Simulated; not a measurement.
# Ge2Be4, PBE: a self-consistent calculation at fixed positions

Program: an electronic-structure code (development build), plane waves with its own PAW datasets. The cell is a known structure type with other elements put in, then strained and with its atoms displaced. It was generated, and needn't be a real material.

## Input

Lengths are in Å, energies in eV and positions fractional. Keys for the starting density, mixing and convergence are left out.

```yaml
crystal:
  lattice:
    - [-0.001844, 3.426462, 3.397995]
    - [3.429472, -0.001869, 3.39802]
    - [3.422871, 3.419885, 0.004732]
  atoms:
    - { symbol: Ge, position: [0.141409, 0.175341, 0.099317] }
    - { symbol: Ge, position: [0.881147, 0.769379, 0.891211] }
    - { symbol: Be, position: [0.559452, 0.476759, 0.462146] }
    - { symbol: Be, position: [0.047714, 0.52817, 0.438902] }
    - { symbol: Be, position: [0.512301, 0.544791, 0.038728] }
    - { symbol: Be, position: [0.452969, 0.031422, 0.534778] }
kpoints:
  mp_grid: { grid: [5, 5, 5], shift: [0.0, 0.0, 0.0] }
magnetization:
  spin_polarized: false
scf:
  occupations: { method: gaussian, width: 0.0998 }
  lower_state_search: "off"
hamiltonian:
  pseudopotentials: { kind: paw }
  xc: pbe
basis:
  ecutwfc: 420
```

## Result

- Free energy: -8957.0551 eV per cell, -1492.8425 eV per atom (its zero depends on the PAW datasets)
- Energy extrapolated to zero smearing: -8957.0488 eV per cell
- Valence electrons: 36
- k-points at the start of the run: 63
- Spin: not polarised

Electrons near each atom are the smooth valence density's integral over a sphere (radii in Å: Ge 1.40, Be 1.31). The spheres may overlap, only waves up to 11 Å⁻¹ are summed, and the values aren't ionic charges.

| Atom | Electrons |
|---|---|
| Ge 1 | 12.93 |
| Ge 2 | 13.07 |
| Be 3 | 1.89 |
| Be 4 | 1.82 |
| Be 5 | 2.04 |
| Be 6 | 1.69 |

Long-wave Fourier components of the smooth valence density, as its integral over the cell times exp(-iG·r), in electrons:

| h k l | d, Å | Re | Im |
|---|---|---|---|
| 0 1 0 | 3.947 | 4.37 | 1.25 |
| 1 0 0 | 3.947 | 13.2 | -1.20 |
| 1 1 1 | 3.944 | -18.4 | -3.52 |
| 0 0 1 | 3.937 | 15.7 | -0.15 |
| 0 1 1 | 3.427 | -7.00 | -0.19 |
| 1 0 1 | 3.424 | 2.06 | 0.14 |
| 1 1 0 | 3.396 | -10.2 | -1.22 |
| 1 -1 0 | 2.425 | 14.8 | -3.78 |
| 1 1 2 | 2.419 | -16.2 | -2.74 |
| 1 2 1 | 2.414 | -10.1 | -2.94 |
| 2 1 1 | 2.413 | -15.3 | -0.92 |
| 1 0 -1 | 2.410 | 16.5 | -1.63 |
| 0 1 -1 | 2.409 | 13.5 | 1.78 |
| 0 2 1 | 2.067 | -13.8 | -5.65 |

This state isn't known to be the ground state.
